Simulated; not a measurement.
# Sc3SnB, PBE: a self-consistent calculation at fixed positions

Program: an electronic-structure code (development build), plane waves with its own PAW datasets. The cell is strained, with displaced atoms. It was generated, and needn't be a real material.

## Input

Lengths are in Å, energies in eV and positions fractional. Keys for the starting density, mixing and convergence are left out.

```yaml
crystal:
  lattice:
    - [4.683838, 0.064267, -0.094362]
    - [0.064267, 4.595752, 0.102293]
    - [-0.094362, 0.102293, 4.548034]
  atoms:
    - { symbol: Sc, position: [0.977783, 0.529325, 0.516134] }
    - { symbol: Sc, position: [0.494013, 0.987398, 0.537487] }
    - { symbol: Sc, position: [0.50325, 0.52314, 0.016217] }
    - { symbol: Sn, position: [0.986027, 0.990205, 0.973272] }
    - { symbol: B, position: [0.48134, 0.490539, 0.496973] }
kpoints:
  mp_grid: { grid: [4, 4, 4], shift: [0.0, 0.5, 0.5] }
magnetization:
  spin_polarized: false
scf:
  occupations: { method: fermi_dirac }
  lower_state_search: "off"
hamiltonian:
  pseudopotentials: { kind: paw }
  xc: pbe
basis:
  ecutwfc: 420
```

## Result

- Free energy: -12590.1840 eV per cell, -2518.0368 eV per atom (its zero depends on the PAW datasets)
- Energy extrapolated to zero smearing: -12590.1610 eV per cell
- Valence electrons: 50
- k-points at the start of the run: 32
- Spin: not polarised

Electrons near each atom are the smooth valence density's integral over a sphere (radii in Å: Sc 1.40, Sn 1.40, B 1.15). The spheres may overlap, only waves up to 11 Å⁻¹ are summed, and the values aren't ionic charges.

| Atom | Electrons |
|---|---|
| Sc 1 | 9.63 |
| Sc 2 | 9.68 |
| Sc 3 | 9.70 |
| Sn 4 | 12.35 |
| B 5 | 2.97 |

Long-wave Fourier components of the smooth valence density, as its integral over the cell times exp(-iG·r), in electrons:

| h k l | d, Å | Re | Im |
|---|---|---|---|
| 1 0 0 | 4.679 | -0.01 | 1.73 |
| 0 1 0 | 4.591 | 0.29 | 3.97 |
| 0 0 1 | 4.542 | 0.17 | 3.71 |
| 1 0 -1 | 3.329 | 3.85 | -0.90 |
| 1 1 0 | 3.326 | 3.74 | 0.00 |
| 0 1 1 | 3.305 | 3.63 | 2.97 |
| 1 -1 0 | 3.230 | 4.08 | -0.67 |
| 1 0 1 | 3.193 | 3.34 | 1.66 |
| 0 1 -1 | 3.158 | 3.93 | -3.15 |
| 1 -1 -1 | 2.712 | 22.6 | 3.71 |
| 1 1 1 | 2.688 | 22.6 | -0.98 |
| 1 1 -1 | 2.679 | 22.9 | 1.62 |
| 1 -1 1 | 2.560 | 21.8 | 1.09 |
| 2 0 0 | 2.340 | 21.7 | 2.78 |

This state isn't known to be the ground state.
